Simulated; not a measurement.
# Pb3Tm, PBE: a self-consistent calculation at fixed positions

Program: an electronic-structure code (development build), plane waves with its own PAW datasets. The cell is a crystal's, with a point defect. It was generated, and needn't be a real material.

## Input

Lengths are in Å, energies in eV and positions fractional. Keys for the starting density, mixing and convergence are left out.

```yaml
crystal:
  lattice:
    - [4.828926, -0.094361, -0.060023]
    - [-0.094361, 4.768165, -0.048857]
    - [-0.060023, -0.048857, 4.870223]
  atoms:
    - { symbol: Pb, position: [0.999475, 0.993889, 0.926866] }
    - { symbol: Pb, position: [0.976433, 0.451095, 0.481199] }
    - { symbol: Tm, position: [0.537229, 0.949503, 0.493601] }
    - { symbol: Pb, position: [0.467961, 0.473964, 0.024167] }
kpoints:
  mp_grid: { grid: [4, 4, 4], shift: [0.0, 0.0, 0.0] }
magnetization:
  spin_polarized: false
scf:
  occupations: { method: fermi_dirac, width: 0.0873 }
  lower_state_search: "off"
hamiltonian:
  pseudopotentials: { kind: paw }
  xc: pbe
basis:
  ecutwfc: 420
```

## Result

- Free energy: -48631.4859 eV per cell, -12157.8715 eV per atom (its zero depends on the PAW datasets)
- Energy extrapolated to zero smearing: -48631.3403 eV per cell
- Valence electrons: 65
- k-points at the start of the run: 36
- Spin: not polarised

Electrons near each atom are the smooth valence density's integral over a sphere (radii in Å: Pb 1.40, Tm 1.40). The spheres may overlap, only waves up to 11 Å⁻¹ are summed, and the values aren't ionic charges.

| Atom | Electrons |
|---|---|
| Pb 1 | 12.09 |
| Pb 2 | 12.10 |
| Tm 3 | 20.89 |
| Pb 4 | 12.07 |

Long-wave Fourier components of the smooth valence density, as its integral over the cell times exp(-iG·r), in electrons:

| h k l | d, Å | Re | Im |
|---|---|---|---|
| 0 0 1 | 4.868 | -9.80 | 1.10 |
| 1 0 0 | 4.825 | -8.01 | 3.98 |
| 0 1 0 | 4.765 | 8.30 | 1.48 |
| 1 0 -1 | 3.471 | 7.43 | -11.6 |
| 1 -1 0 | 3.460 | -5.78 | 10.3 |
| 0 1 -1 | 3.442 | -8.22 | -9.18 |
| 1 0 1 | 3.384 | 7.46 | -2.15 |
| 0 1 1 | 3.370 | -9.05 | 1.51 |
| 1 1 0 | 3.325 | -7.99 | -1.69 |
| 1 -1 -1 | 2.824 | 32.4 | -12.4 |
| 1 -1 1 | 2.816 | 33.5 | -5.67 |
| 1 1 -1 | 2.788 | 33.8 | 3.52 |
| 1 1 1 | 2.705 | 32.5 | 9.99 |
| 0 0 2 | 2.434 | 28.5 | 5.34 |

This state isn't known to be the ground state.
